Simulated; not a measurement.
# Cs2PdCl4, a composed functional: a self-consistent calculation at fixed positions

Program: an electronic-structure code (development build), plane waves with its own PAW datasets. The cell is strained, with displaced atoms. It was generated, and needn't be a real material.

## Input

Lengths are in Å, energies in eV and positions fractional. Keys for the starting density, mixing and convergence are left out.

```yaml
crystal:
  lattice:
    - [7.612831, -0.001113, 0.074838]
    - [-0.001113, 7.286149, 0.032767]
    - [0.047221, 0.020675, 4.667212]
  atoms:
    - { symbol: Cs, position: [0.977275, 0.479674, 0.528599] }
    - { symbol: Cs, position: [0.519418, 0.99847, 0.532587] }
    - { symbol: Pd, position: [0.988224, 0.960934, 0.017197], spin: 1.0 }
    - { symbol: Cl, position: [0.217218, 0.206862, 0.00195] }
    - { symbol: Cl, position: [0.788579, 0.226767, 0.990426] }
    - { symbol: Cl, position: [0.799546, 0.797495, 0.069096] }
    - { symbol: Cl, position: [0.21154, 0.751171, 0.953204] }
kpoints:
  mp_grid: { grid: [3, 3, 4], shift: [0.5, 0.0, 0.0] }
magnetization:
  spin_polarized: true
scf:
  occupations: { method: gaussian, width: 0.0341 }
hamiltonian:
  pseudopotentials: { kind: paw }
  xc:
    exchange: { pbe: { weight: 1.0, kappa: 1.269, mu: 0.2667 } }
    correlation: pbe
basis:
  ecutwfc: 420
```

## Result

- Free energy: -22846.8596 eV per cell, -3263.8371 eV per atom (its zero depends on the PAW datasets)
- Energy extrapolated to zero smearing: -22846.8596 eV per cell
- Valence electrons: 64
- k-points at the start of the run: 19
- Spin: collinear, with every site's spin moment under 0.01 μB

Electrons near each atom are the smooth valence density's integral over a sphere (radii in Å: Cs 1.40, Pd 1.40, Cl 1.28). The spheres may overlap, only waves up to 11 Å⁻¹ are summed, and the values aren't ionic charges.

| Atom | Electrons |
|---|---|
| Cs 1 | 6.72 |
| Cs 2 | 6.71 |
| Pd 3 | 17.86 |
| Cl 4 | 6.23 |
| Cl 5 | 6.24 |
| Cl 6 | 6.90 |
| Cl 7 | 6.26 |

Long-wave Fourier components of the smooth valence density, as its integral over the cell times exp(-iG·r), in electrons:

| h k l | d, Å | Re | Im |
|---|---|---|---|
| 1 0 0 | 7.612 | 22.9 | 2.90 |
| 0 1 0 | 7.286 | 20.6 | 3.09 |
| 1 -1 0 | 5.264 | 3.64 | -1.62 |
| 1 1 0 | 5.262 | 4.14 | 5.32 |
| 0 0 1 | 4.666 | 24.6 | 0.06 |
| 1 0 1 | 4.014 | 21.0 | -2.41 |
| 0 1 1 | 3.946 | 17.6 | 1.32 |
| 1 0 -1 | 3.943 | 15.2 | 1.24 |
| 0 1 -1 | 3.914 | 15.1 | 4.99 |
| 2 0 0 | 3.806 | 5.56 | 3.04 |
| 0 2 0 | 3.643 | 3.57 | 6.35 |
| 1 1 1 | 3.527 | 22.3 | 5.64 |
| 1 -1 1 | 3.505 | 20.4 | -8.50 |
| 1 -1 -1 | 3.479 | 20.5 | 3.76 |

This state isn't known to be the ground state.
